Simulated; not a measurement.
# W3C4, r2SCAN with spin-orbit coupling: a self-consistent calculation at fixed positions

Program: an electronic-structure code (development build), plane waves with its own PAW datasets. The cell is a known structure type with other elements put in, at an estimated volume. It was generated, and needn't be a real material.

## Input

Lengths are in Å, energies in eV and positions fractional. Keys for the starting density, mixing and convergence are left out.

```yaml
crystal:
  lattice:
    - [0.0, 0.0, 3.173025]
    - [3.209571, 0.0, 0.0]
    - [1.604785, 6.997423, -1.586513]
  atoms:
    - { symbol: W, position: [0.1861, 0.8139, 0.3722], spin: 1, spin_axis: [0.21827, 0.95173, -0.21578] }
    - { symbol: W, position: [0.8139, 0.1861, 0.6278], spin: 1, spin_axis: [0.21827, 0.95173, -0.21578] }
    - { symbol: C, position: [0.3607, 0.6393, 0.7214] }
    - { symbol: C, position: [0.6393, 0.3607, 0.2786] }
    - { symbol: W, position: [0.5, 0.0, 0.0], spin: 1, spin_axis: [0.21827, 0.95173, -0.21578] }
    - { symbol: C, position: [0.9351, 0.5649, 0.8702] }
    - { symbol: C, position: [0.0649, 0.4351, 0.1298] }
kpoints:
  mp_grid: { grid: [6, 6, 3], shift: [0.0, 0.0, 0.5] }
magnetization:
  noncollinear: true
  spin_orbit: true
scf:
  occupations: { method: fermi_dirac }
hamiltonian:
  pseudopotentials: { kind: paw_fr }
  xc: r2scan
basis:
  ecutwfc: 500
```

## Result

- Free energy: -32113.5977 eV per cell, -4587.6568 eV per atom (its zero depends on the PAW datasets)
- Energy extrapolated to zero smearing: -32113.5433 eV per cell
- Valence electrons: 58
- k-points at the start of the run: 56
- Spin: spinor wavefunctions, with every site's spin moment under 0.01 μB

Electrons near each atom are the smooth valence density's integral over a sphere (radii in Å: W 1.40, C 1.06). The spheres may overlap, only waves up to 11 Å⁻¹ are summed, and the values aren't ionic charges.

| Atom | Electrons |
|---|---|
| W 1 | 12.63 |
| W 2 | 12.63 |
| C 3 | 3.81 |
| C 4 | 3.81 |
| W 5 | 12.46 |
| C 6 | 3.87 |
| C 7 | 3.87 |

Long-wave Fourier components of the smooth valence density, as its integral over the cell times exp(-iG·r), in electrons:

| h k l | d, Å | Re | Im |
|---|---|---|---|
| 0 0 1 | 6.997 | -1.19 | 0.00 |
| 0 0 2 | 3.499 | 2.76 | 0.00 |
| 0 1 0 | 3.128 | 6.27 | 0.00 |
| 0 1 1 | 3.128 | 6.27 | 0.00 |
| 1 0 -1 | 3.095 | -0.33 | 0.00 |
| 1 0 0 | 3.095 | -0.33 | 0.00 |
| 0 1 -1 | 2.644 | -3.34 | 0.00 |
| 0 1 2 | 2.644 | -3.34 | 0.00 |
| 1 0 -2 | 2.624 | -13.0 | 0.00 |
| 1 0 1 | 2.624 | -13.0 | 0.00 |
| 0 0 3 | 2.333 | 12.0 | 0.00 |
| 1 -1 -1 | 2.256 | 4.92 | 0.00 |
| 1 1 0 | 2.256 | 4.92 | 0.00 |
| 1 1 -1 | 2.148 | -13.0 | 0.00 |

This state isn't known to be the ground state.
